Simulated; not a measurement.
# Mn4Na4, a composed functional: a self-consistent calculation at fixed positions

Program: an electronic-structure code (development build), plane waves with its own PAW datasets. The cell is a known structure type with other elements put in, at an estimated volume. It was generated, and needn't be a real material.

## Input

Lengths are in Å, energies in eV and positions fractional. Keys for the starting density, mixing and convergence are left out.

```yaml
crystal:
  lattice:
    - [4.887748, 0.0, 0.0]
    - [0.0, 4.887748, 0.0]
    - [0.0, 0.0, 4.887748]
  atoms:
    - { symbol: Mn, position: [0.138, 0.138, 0.138] }
    - { symbol: Mn, position: [0.362, 0.862, 0.638] }
    - { symbol: Mn, position: [0.638, 0.362, 0.862] }
    - { symbol: Mn, position: [0.862, 0.638, 0.362] }
    - { symbol: Na, position: [0.845, 0.845, 0.845] }
    - { symbol: Na, position: [0.655, 0.155, 0.345] }
    - { symbol: Na, position: [0.345, 0.655, 0.155] }
    - { symbol: Na, position: [0.155, 0.345, 0.655] }
kpoints:
  mp_grid: { grid: [2, 2, 2], shift: [0, 0, 0] }
magnetization:
  spin_polarized: false
scf:
  occupations: { method: cold, width: 0.1103 }
hamiltonian:
  pseudopotentials: { kind: paw }
  xc:
    exchange: pbe
    correlation: pbe
    exx: { coeff: 0.125, omega: 0.298 }
basis:
  ecutwfc: 420
```

## Result

The hybrid ran on the mesh above. Its free energy and density were then corrected to a 4×4×4 mesh, by adding the change that a PBE run showed between the two meshes.

- Free energy: -21518.8129 eV per cell, -2689.8516 eV per atom (its zero depends on the PAW datasets)
- Valence electrons: 96
- k-points at the start of the run: 4
- Spin: not polarised

Electrons near each atom are the smooth valence density's integral over a sphere (radii in Å: Mn 1.40, Na 1.40). The spheres may overlap, only waves up to 11 Å⁻¹ are summed, and the values aren't ionic charges.

| Atom | Electrons |
|---|---|
| Mn 1 | 14.26 |
| Mn 2 | 14.26 |
| Mn 3 | 14.26 |
| Mn 4 | 14.26 |
| Na 5 | 8.85 |
| Na 6 | 8.85 |
| Na 7 | 8.85 |
| Na 8 | 8.85 |

Long-wave Fourier components of the smooth valence density, as its integral over the cell times exp(-iG·r), in electrons:

| h k l | d, Å | Re | Im |
|---|---|---|---|
| 0 1 1 | 3.456 | 0.00 | -9.21 |
| 0 1 -1 | 3.456 | 0.00 | -9.21 |
| 1 0 1 | 3.456 | 0.00 | -9.21 |
| 1 0 -1 | 3.456 | 0.00 | 9.21 |
| 1 1 0 | 3.456 | 0.00 | -9.21 |
| 1 -1 0 | 3.456 | 0.00 | -9.21 |
| 1 1 1 | 2.822 | 15.4 | 2.99 |
| 1 1 -1 | 2.822 | 15.4 | -2.99 |
| 1 -1 1 | 2.822 | 15.4 | -2.99 |
| 1 -1 -1 | 2.822 | 15.4 | 2.99 |
| 0 0 2 | 2.444 | -14.6 | 0.00 |
| 0 2 0 | 2.444 | -14.6 | 0.00 |
| 2 0 0 | 2.444 | -14.6 | 0.00 |
| 0 1 2 | 2.186 | 0.00 | -8.94 |

This state isn't known to be the ground state.
